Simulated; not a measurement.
# Al2O2Br2, PBE: a self-consistent calculation at fixed positions

Program: an electronic-structure code (development build), plane waves with its own PAW datasets. The cell is a known structure type with other elements put in, then strained and with its atoms displaced. It was generated, and needn't be a real material.

## Input

Lengths are in Å, energies in eV and positions fractional. Keys for the starting density, mixing and convergence are left out.

```yaml
crystal:
  lattice:
    - [3.813526, 0.038772, 0.03475]
    - [0.038665, 3.828414, 0.039777]
    - [0.073629, 0.084513, 8.180661]
  atoms:
    - { symbol: Al, position: [0.968211, 0.501421, 0.066805] }
    - { symbol: Al, position: [0.496907, 0.968557, 0.93681] }
    - { symbol: O, position: [0.040796, 0.012888, 0.932043] }
    - { symbol: O, position: [0.512831, 0.539531, 0.068286] }
    - { symbol: Br, position: [0.032976, 0.979222, 0.291449] }
    - { symbol: Br, position: [0.488304, 0.482291, 0.702497] }
kpoints:
  mp_grid: { grid: [5, 5, 3], shift: [0.0, 0.0, 0.5] }
magnetization:
  spin_polarized: false
scf:
  occupations: { method: fermi_dirac }
  lower_state_search: "off"
hamiltonian:
  pseudopotentials: { kind: paw }
  xc: pbe
basis:
  ecutwfc: 420
```

## Result

- Free energy: -7781.3638 eV per cell, -1296.8940 eV per atom (its zero depends on the PAW datasets)
- Energy extrapolated to zero smearing: -7781.3638 eV per cell
- Valence electrons: 32
- k-points at the start of the run: 38
- Spin: not polarised

Electrons near each atom are the smooth valence density's integral over a sphere (radii in Å: Al 1.40, O 0.95, Br 1.40). The spheres may overlap, only waves up to 11 Å⁻¹ are summed, and the values aren't ionic charges.

| Atom | Electrons |
|---|---|
| Al 1 | 2.68 |
| Al 2 | 2.82 |
| O 3 | 5.75 |
| O 4 | 5.79 |
| Br 5 | 6.08 |
| Br 6 | 6.06 |

Long-wave Fourier components of the smooth valence density, as its integral over the cell times exp(-iG·r), in electrons:

| h k l | d, Å | Re | Im |
|---|---|---|---|
| 0 0 1 | 8.178 | 11.2 | -0.10 |
| 0 0 2 | 4.089 | 0.61 | -0.35 |
| 0 1 0 | 3.827 | 0.12 | 1.14 |
| 1 0 0 | 3.812 | -0.24 | -1.83 |
| 0 1 1 | 3.494 | 1.73 | -1.57 |
| 1 0 1 | 3.479 | 0.30 | -3.82 |
| 0 1 -1 | 3.439 | -1.21 | 3.29 |
| 1 0 -1 | 3.432 | -0.31 | 2.84 |
| 0 1 2 | 2.823 | 0.74 | 9.95 |
| 1 0 2 | 2.814 | 1.17 | 8.54 |
| 0 1 -2 | 2.766 | -0.75 | -8.70 |
| 1 0 -2 | 2.764 | -1.46 | -8.10 |
| 1 1 0 | 2.728 | 12.3 | -2.74 |
| 0 0 3 | 2.726 | 5.85 | 0.17 |

This state isn't known to be the ground state.
